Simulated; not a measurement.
# Ca2Zn2Rb2, PBE: a self-consistent calculation at fixed positions

Program: an electronic-structure code (development build), plane waves with its own PAW datasets. The cell is a known structure type with other elements put in, at an estimated volume. It was generated, and needn't be a real material.

## Input

Lengths are in Å, energies in eV and positions fractional. Keys for the starting density, mixing and convergence are left out.

```yaml
crystal:
  lattice:
    - [5.085294, 0.0, 0.0]
    - [-2.542647, 4.403996, 0.0]
    - [0.0, 0.0, 8.333109]
  atoms:
    - { symbol: Ca, position: [0.0, 0.0, 0.247] }
    - { symbol: Ca, position: [0.0, 0.0, 0.747] }
    - { symbol: Zn, position: [0.3333, 0.6667, 0.0518] }
    - { symbol: Zn, position: [0.6666, 0.3333, 0.5518] }
    - { symbol: Rb, position: [0.3333, 0.6667, 0.467] }
    - { symbol: Rb, position: [0.6666, 0.3333, 0.967] }
kpoints:
  mp_grid: { grid: [4, 4, 2], shift: [0.0, 0.0, 0.5] }
magnetization:
  spin_polarized: false
scf:
  occupations: { method: fermi_dirac }
  lower_state_search: "off"
hamiltonian:
  pseudopotentials: { kind: paw }
  xc: pbe
basis:
  ecutwfc: 420
```

## Result

- Free energy: -16803.6690 eV per cell, -2800.6115 eV per atom (its zero depends on the PAW datasets)
- Energy extrapolated to zero smearing: -16803.5666 eV per cell
- Valence electrons: 62
- k-points at the start of the run: 10
- Spin: not polarised

Electrons near each atom are the smooth valence density's integral over a sphere (radii in Å: Ca 1.40, Zn 1.40, Rb 1.40). The spheres may overlap, only waves up to 11 Å⁻¹ are summed, and the values aren't ionic charges.

| Atom | Electrons |
|---|---|
| Ca 1 | 8.35 |
| Ca 2 | 8.35 |
| Zn 3 | 11.07 |
| Zn 4 | 11.07 |
| Rb 5 | 7.58 |
| Rb 6 | 7.58 |

Long-wave Fourier components of the smooth valence density, as its integral over the cell times exp(-iG·r), in electrons:

| h k l | d, Å | Re | Im |
|---|---|---|---|
| 0 1 0 | 4.404 | -1.65 | 0.00 |
| 1 0 0 | 4.404 | -1.65 | -0.01 |
| 1 -1 0 | 4.404 | -1.65 | -0.01 |
| 0 0 2 | 4.167 | 12.3 | -7.86 |
| 0 1 1 | 3.894 | 7.21 | 6.52 |
| 0 1 -1 | 3.894 | -7.21 | 6.52 |
| 1 0 1 | 3.894 | -7.21 | -6.52 |
| 1 0 -1 | 3.894 | 7.21 | -6.52 |
| 1 -1 1 | 3.894 | 7.21 | 6.52 |
| 1 -1 -1 | 3.894 | -7.21 | 6.52 |
| 0 1 2 | 3.027 | -21.6 | 2.98 |
| 0 1 -2 | 3.027 | -21.6 | -2.98 |
| 1 0 2 | 3.027 | -21.6 | 2.97 |
| 1 0 -2 | 3.027 | -21.6 | -2.98 |

This state isn't known to be the ground state.
